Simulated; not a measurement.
# Cs4S6Ge2, PBEsol: a self-consistent calculation at fixed positions

Program: an electronic-structure code (development build), plane waves with its own PAW datasets. The cell is a known structure type with other elements put in, then strained and with its atoms displaced. It was generated, and needn't be a real material.

## Input

Lengths are in Å, energies in eV and positions fractional. Keys for the starting density, mixing and convergence are left out.

```yaml
crystal:
  lattice:
    - [-0.097614, 7.337483, 0.041318]
    - [6.58362, -3.762814, -0.042902]
    - [-1.137327, 3.637883, -7.89482]
  atoms:
    - { symbol: Cs, position: [0.595202, 0.79583, 0.626949] }
    - { symbol: Cs, position: [0.423834, 0.20424, 0.359843] }
    - { symbol: Cs, position: [0.826201, 0.441319, 0.809369] }
    - { symbol: Cs, position: [0.184113, 0.575374, 0.191618] }
    - { symbol: S, position: [0.119424, 0.829437, 0.603352] }
    - { symbol: S, position: [0.882504, 0.153772, 0.393126] }
    - { symbol: S, position: [0.284418, 0.343747, 0.803513] }
    - { symbol: S, position: [0.730111, 0.647573, 0.212082] }
    - { symbol: S, position: [0.2529, 0.010755, 0.995331] }
    - { symbol: S, position: [0.748433, 0.980791, 0.005675] }
    - { symbol: Ge, position: [0.109858, 0.049944, 0.828512] }
    - { symbol: Ge, position: [0.881859, 0.948064, 0.164825] }
kpoints:
  mp_grid: { grid: [3, 3, 3], shift: [0.0, 0.5, 0.5] }
magnetization:
  spin_polarized: false
scf:
  occupations: { method: gaussian, width: 0.0365 }
  lower_state_search: "off"
hamiltonian:
  pseudopotentials: { kind: paw }
  xc: pbesol
basis:
  ecutwfc: 420
```

## Result

- Free energy: -36170.1768 eV per cell, -3014.1814 eV per atom (its zero depends on the PAW datasets)
- Energy extrapolated to zero smearing: -36170.1768 eV per cell
- Valence electrons: 100
- k-points at the start of the run: 14
- Spin: not polarised

Electrons near each atom are the smooth valence density's integral over a sphere (radii in Å: Cs 1.40, S 1.32, Ge 1.40). The spheres may overlap, only waves up to 11 Å⁻¹ are summed, and the values aren't ionic charges.

| Atom | Electrons |
|---|---|
| Cs 1 | 6.71 |
| Cs 2 | 6.70 |
| Cs 3 | 6.68 |
| Cs 4 | 6.69 |
| S 5 | 5.38 |
| S 6 | 5.41 |
| S 7 | 5.61 |
| S 8 | 5.50 |
| S 9 | 5.34 |
| S 10 | 5.45 |
| Ge 11 | 13.73 |
| Ge 12 | 13.72 |

Long-wave Fourier components of the smooth valence density, as its integral over the cell times exp(-iG·r), in electrons:

| h k l | d, Å | Re | Im |
|---|---|---|---|
| 0 0 1 | 7.919 | 13.4 | -0.47 |
| 0 1 0 | 6.475 | 24.8 | 1.21 |
| 1 -1 1 | 6.106 | 19.4 | 0.79 |
| 1 0 0 | 6.013 | 18.7 | 0.98 |
| 1 -1 0 | 5.869 | 24.0 | -0.58 |
| 1 0 1 | 5.713 | 24.2 | 0.44 |
| 0 1 -1 | 5.375 | 3.58 | -0.30 |
| 0 1 1 | 4.715 | 13.4 | -0.42 |
| 1 -1 2 | 4.206 | 0.88 | 1.73 |
| 1 0 -1 | 4.205 | -1.94 | -1.18 |
| 1 -1 -1 | 3.980 | 1.51 | -0.60 |
| 0 0 2 | 3.959 | -15.9 | 0.11 |
| 1 0 2 | 3.907 | 2.56 | -0.06 |
| 1 -2 1 | 3.760 | 9.74 | 0.63 |

This state isn't known to be the ground state.
